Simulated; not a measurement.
# B4Ir4Ca2, a composed functional: a self-consistent calculation at fixed positions

Program: an electronic-structure code (development build), plane waves with its own PAW datasets. The cell matches entry 7209442 of the Crystallography Open Database, at 1.028 times its volume per atom.

## Input

Lengths are in Å, energies in eV and positions fractional. Keys for the starting density, mixing and convergence are left out.

```yaml
crystal:
  lattice:
    - [0.0, 4.671071, 2.965527]
    - [0.0, -4.671071, 2.965527]
    - [5.412831, 0.0, -2.965527]
  atoms:
    - { symbol: B, position: [0.3202, 0.6798, 0.0] }
    - { symbol: B, position: [0.6798, 0.3202, 0.0] }
    - { symbol: B, position: [0.4298, 0.5702, 0.5] }
    - { symbol: B, position: [0.0702, 0.9298, 0.5] }
    - { symbol: Ir, position: [0.371, 0.371, 0.742] }
    - { symbol: Ir, position: [0.629, 0.629, 0.258] }
    - { symbol: Ir, position: [0.379, 0.879, 0.758] }
    - { symbol: Ir, position: [0.121, 0.621, 0.242] }
    - { symbol: Ca, position: [0.0, 0.0, 0.0] }
    - { symbol: Ca, position: [0.75, 0.25, 0.5] }
kpoints:
  mp_grid: { grid: [4, 4, 4], shift: [0.0, 0.0, 0.0] }
magnetization:
  spin_polarized: false
scf:
  occupations: { method: fermi_dirac }
  lower_state_search: "off"
hamiltonian:
  pseudopotentials: { kind: paw }
  xc: { exchange: { rpw86: 0.89, slater: 0.11 }, correlation: pbesol }
basis:
  ecutwfc: 420
```

## Result

- Free energy: -52214.2388 eV per cell, -5221.4239 eV per atom (its zero depends on the PAW datasets)
- Energy extrapolated to zero smearing: -52214.2138 eV per cell
- Valence electrons: 100
- k-points at the start of the run: 18
- Spin: not polarised

Electrons near each atom are the smooth valence density's integral over a sphere (radii in Å: B 1.15, Ir 1.40, Ca 1.40). The spheres may overlap, only waves up to 11 Å⁻¹ are summed, and the values aren't ionic charges.

| Atom | Electrons |
|---|---|
| B 1 | 3.16 |
| B 2 | 3.16 |
| B 3 | 3.16 |
| B 4 | 3.16 |
| Ir 5 | 16.37 |
| Ir 6 | 16.37 |
| Ir 7 | 16.37 |
| Ir 8 | 16.37 |
| Ca 9 | 8.48 |
| Ca 10 | 8.48 |

Long-wave Fourier components of the smooth valence density, as its integral over the cell times exp(-iG·r), in electrons:

| h k l | d, Å | Re | Im |
|---|---|---|---|
| 0 1 0 | 4.545 | -12.8 | 12.8 |
| 0 1 -1 | 4.545 | -12.8 | -12.8 |
| 1 0 0 | 4.545 | -12.8 | -12.8 |
| 1 0 -1 | 4.545 | -12.8 | 12.8 |
| 1 -1 1 | 3.536 | 5.81 | 0.00 |
| 1 -1 -1 | 3.536 | 5.81 | 0.00 |
| 0 1 1 | 2.928 | 19.1 | 19.1 |
| 0 1 -2 | 2.928 | 19.1 | -19.1 |
| 1 0 1 | 2.928 | 19.1 | -19.1 |
| 1 0 -2 | 2.928 | 19.1 | 19.1 |
| 0 0 2 | 2.706 | -20.3 | 0.00 |
| 1 -2 0 | 2.672 | -4.88 | 4.88 |
| 1 -2 1 | 2.672 | -4.88 | -4.88 |
| 2 -1 0 | 2.672 | -4.88 | 4.88 |

This state isn't known to be the ground state.
